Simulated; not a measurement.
# Zr2Cl2, PBE: a self-consistent calculation at fixed positions

Program: an electronic-structure code (development build), plane waves with its own PAW datasets. The cell is a known structure type with other elements put in, then strained and with its atoms displaced. It was generated, and needn't be a real material.

## Input

Lengths are in Å, energies in eV and positions fractional. Keys for the starting density, mixing and convergence are left out.

```yaml
crystal:
  lattice:
    - [3.338792, 0.010494, 0.032157]
    - [-1.660307, 2.978738, 0.018047]
    - [-1.580472, 1.094668, 8.956908]
  atoms:
    - { symbol: Zr, position: [0.23661, 0.846037, 0.6106] }
    - { symbol: Zr, position: [0.79112, 0.16691, 0.387351] }
    - { symbol: Cl, position: [0.320693, 0.586915, 0.166334] }
    - { symbol: Cl, position: [0.62009, 0.303948, 0.83774] }
kpoints:
  mp_grid: { grid: [6, 6, 2], shift: [0.0, 0.0, 0.0] }
magnetization:
  spin_polarized: false
scf:
  occupations: { method: fermi_dirac }
  lower_state_search: "off"
hamiltonian:
  pseudopotentials: { kind: paw }
  xc: pbe
basis:
  ecutwfc: 420
```

## Result

- Free energy: -10530.2871 eV per cell, -2632.5718 eV per atom (its zero depends on the PAW datasets)
- Energy extrapolated to zero smearing: -10530.2695 eV per cell
- Valence electrons: 38
- k-points at the start of the run: 40
- Spin: not polarised

Electrons near each atom are the smooth valence density's integral over a sphere (radii in Å: Zr 1.40, Cl 1.28). The spheres may overlap, only waves up to 11 Å⁻¹ are summed, and the values aren't ionic charges.

| Atom | Electrons |
|---|---|
| Zr 1 | 10.12 |
| Zr 2 | 10.14 |
| Cl 3 | 6.20 |
| Cl 4 | 6.19 |

Long-wave Fourier components of the smooth valence density, as its integral over the cell times exp(-iG·r), in electrons:

| h k l | d, Å | Re | Im |
|---|---|---|---|
| 0 0 1 | 8.959 | -10.0 | -0.19 |
| 0 0 2 | 4.479 | -1.77 | 0.19 |
| 0 0 3 | 2.986 | -1.24 | 0.39 |
| 0 1 0 | 2.958 | 2.16 | -1.74 |
| 0 1 1 | 2.927 | -8.65 | 1.15 |
| 1 0 0 | 2.912 | -1.85 | -0.92 |
| 1 -1 -1 | 2.888 | -4.68 | 0.83 |
| 1 -1 0 | 2.844 | -9.78 | 0.63 |
| 1 0 -1 | 2.837 | -5.89 | 1.31 |
| 1 0 1 | 2.706 | -0.74 | -1.45 |
| 0 1 -1 | 2.704 | -4.17 | -2.11 |
| 1 -1 -2 | 2.662 | 1.23 | 0.23 |
| 0 1 2 | 2.634 | 14.4 | 1.50 |
| 1 -1 1 | 2.562 | 13.3 | -1.03 |

This state isn't known to be the ground state.
